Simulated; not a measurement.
# U2Pt2, r2SCAN: a self-consistent calculation at fixed positions

Program: an electronic-structure code (development build), plane waves with its own PAW datasets. The cell matches entry 1522357 of the Crystallography Open Database, at 1.042 times its volume per atom.

## Input

Lengths are in Å, energies in eV and positions fractional. Keys for the starting density, mixing and convergence are left out.

```yaml
crystal:
  lattice:
    - [1.87686097, 5.46991184, 0.0]
    - [1.87686097, -5.46991184, 0.0]
    - [0.0, 0.0, -4.45114583]
  atoms:
    - { symbol: U, position: [0.138, 0.862, 0.75] }
    - { symbol: U, position: [0.862, 0.138, 0.25] }
    - { symbol: Pt, position: [0.4111, 0.5889, 0.75] }
    - { symbol: Pt, position: [0.5889, 0.4111, 0.25] }
kpoints:
  mp_grid: { grid: [5, 5, 4], shift: [0.5, 0.5, 0.5] }
magnetization:
  spin_polarized: true
scf:
  occupations: { method: fermi_dirac }
hamiltonian:
  pseudopotentials: { kind: paw }
  xc: r2scan
basis:
  ecutwfc: 500
```

## Result

- Free energy: -53275.0827 eV per cell, -13318.7707 eV per atom (its zero depends on the PAW datasets)
- Energy extrapolated to zero smearing: -53274.9925 eV per cell
- Valence electrons: 64
- k-points at the start of the run: 18
- Spin: collinear
- Total spin moment of the cell: about 5.3 μB

Electrons near each atom are the smooth valence density's integral over a sphere (radii in Å: U 1.40, Pt 1.40). The spheres may overlap, only waves up to 11 Å⁻¹ are summed, and the values aren't ionic charges. The spin moments are the program's own, from other spheres that don't overlap.

| Atom | Electrons | Spin moment, μB |
|---|---|---|
| U 1 | 10.92 | 2.31 |
| U 2 | 10.92 | 2.31 |
| Pt 3 | 17.17 | -0.06 |
| Pt 4 | 17.17 | -0.06 |

Long-wave Fourier components of the smooth valence density, as the integral over the cell of the density times exp(-iG·r), in electrons:

| h k l | d, Å | Re | Im |
|---|---|---|---|
| 1 -1 0 | 5.470 | 10.1 | 0.00 |
| 0 1 0 | 3.550 | -12.1 | 0.00 |
| 1 0 0 | 3.550 | -12.1 | 0.00 |
| 1 -1 1 | 3.453 | -8.76 | 0.00 |
| 1 -1 -1 | 3.453 | 8.76 | 0.00 |
| 0 1 1 | 2.776 | -18.0 | 0.00 |
| 0 1 -1 | 2.776 | 18.0 | 0.00 |
| 1 0 1 | 2.776 | 18.0 | 0.00 |
| 1 0 -1 | 2.776 | -18.0 | 0.00 |
| 2 -2 0 | 2.735 | -21.2 | 0.00 |
| 1 -2 0 | 2.616 | -5.25 | 0.00 |
| 2 -1 0 | 2.616 | -5.25 | 0.00 |
| 2 -2 1 | 2.330 | -14.8 | 0.00 |
| 2 -2 -1 | 2.330 | 14.8 | 0.00 |

This state isn't known to be the ground state. An open f shell has many self-consistent states, and a run often ends in a higher one.
